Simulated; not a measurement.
# Os4Si4La2, a composed functional: a self-consistent calculation at fixed positions

Program: an electronic-structure code (development build), plane waves with its own PAW datasets. The cell is strained, with displaced atoms. It was generated, and needn't be a real material.

## Input

Lengths are in Å, energies in eV and positions fractional. Keys for the starting density, mixing and convergence are left out.

```yaml
crystal:
  lattice:
    - [-2.049055, 6.159331, 4.931218]
    - [4.149554, 0.023439, -0.007877]
    - [2.095932, 2.129563, -5.007386]
  atoms:
    - { symbol: Os, position: [0.370457, 0.271903, 0.863205] }
    - { symbol: Os, position: [0.839436, 0.2169, 0.348104] }
    - { symbol: Os, position: [0.133212, 0.72451, 0.613767] }
    - { symbol: Os, position: [0.613483, 0.795266, 0.087346] }
    - { symbol: Si, position: [0.201338, 0.331162, 0.480555] }
    - { symbol: Si, position: [0.671863, 0.368353, 0.936173] }
    - { symbol: Si, position: [0.309166, 0.657761, 0.067955] }
    - { symbol: Si, position: [0.816465, 0.57669, 0.591379] }
    - { symbol: La, position: [0.984775, 0.959759, 0.976659] }
    - { symbol: La, position: [0.528614, 0.968871, 0.473326] }
kpoints:
  mp_grid: { grid: [3, 5, 4], shift: [0.5, 0.0, 0.0] }
magnetization:
  spin_polarized: false
scf:
  occupations: { method: fermi_dirac, width: 0.0207 }
  lower_state_search: "off"
hamiltonian:
  pseudopotentials: { kind: paw }
  xc: { exchange: { rpw86: 0.51, slater: 0.49 }, correlation: vwn5 }
basis:
  ecutwfc: 420
```

## Result

- Free energy: -60355.9423 eV per cell, -6035.5942 eV per atom (its zero depends on the PAW datasets)
- Energy extrapolated to zero smearing: -60355.9375 eV per cell
- Valence electrons: 102
- k-points at the start of the run: 31
- Spin: not polarised

Electrons near each atom are the smooth valence density's integral over a sphere (radii in Å: Os 1.40, Si 1.40, La 1.40). The spheres may overlap, only waves up to 11 Å⁻¹ are summed, and the values aren't ionic charges.

| Atom | Electrons |
|---|---|
| Os 1 | 15.37 |
| Os 2 | 15.16 |
| Os 3 | 15.16 |
| Os 4 | 15.29 |
| Si 5 | 4.37 |
| Si 6 | 4.64 |
| Si 7 | 3.97 |
| Si 8 | 3.88 |
| La 9 | 8.33 |
| La 10 | 8.48 |

Long-wave Fourier components of the smooth valence density, as its integral over the cell times exp(-iG·r), in electrons:

| h k l | d, Å | Re | Im |
|---|---|---|---|
| 1 0 0 | 7.603 | -3.85 | 2.69 |
| 0 0 1 | 5.231 | 2.27 | 1.92 |
| 1 0 -1 | 4.984 | -37.4 | 0.69 |
| 1 0 1 | 3.851 | 8.02 | 2.26 |
| 1 -1 -1 | 3.836 | 6.04 | -5.28 |
| 0 1 0 | 3.826 | 8.51 | 1.75 |
| 2 0 0 | 3.802 | 0.69 | -1.88 |
| 0 1 1 | 3.671 | 0.13 | -5.48 |
| 1 -1 0 | 3.635 | -3.60 | 5.68 |
| 2 0 -1 | 3.567 | 4.01 | 1.44 |
| 1 1 0 | 3.235 | 0.92 | 7.55 |
| 2 -1 -1 | 3.222 | 4.02 | -1.19 |
| 1 1 1 | 2.949 | -22.7 | -4.16 |
| 2 -1 0 | 2.916 | -22.9 | -8.01 |

This state isn't known to be the ground state.
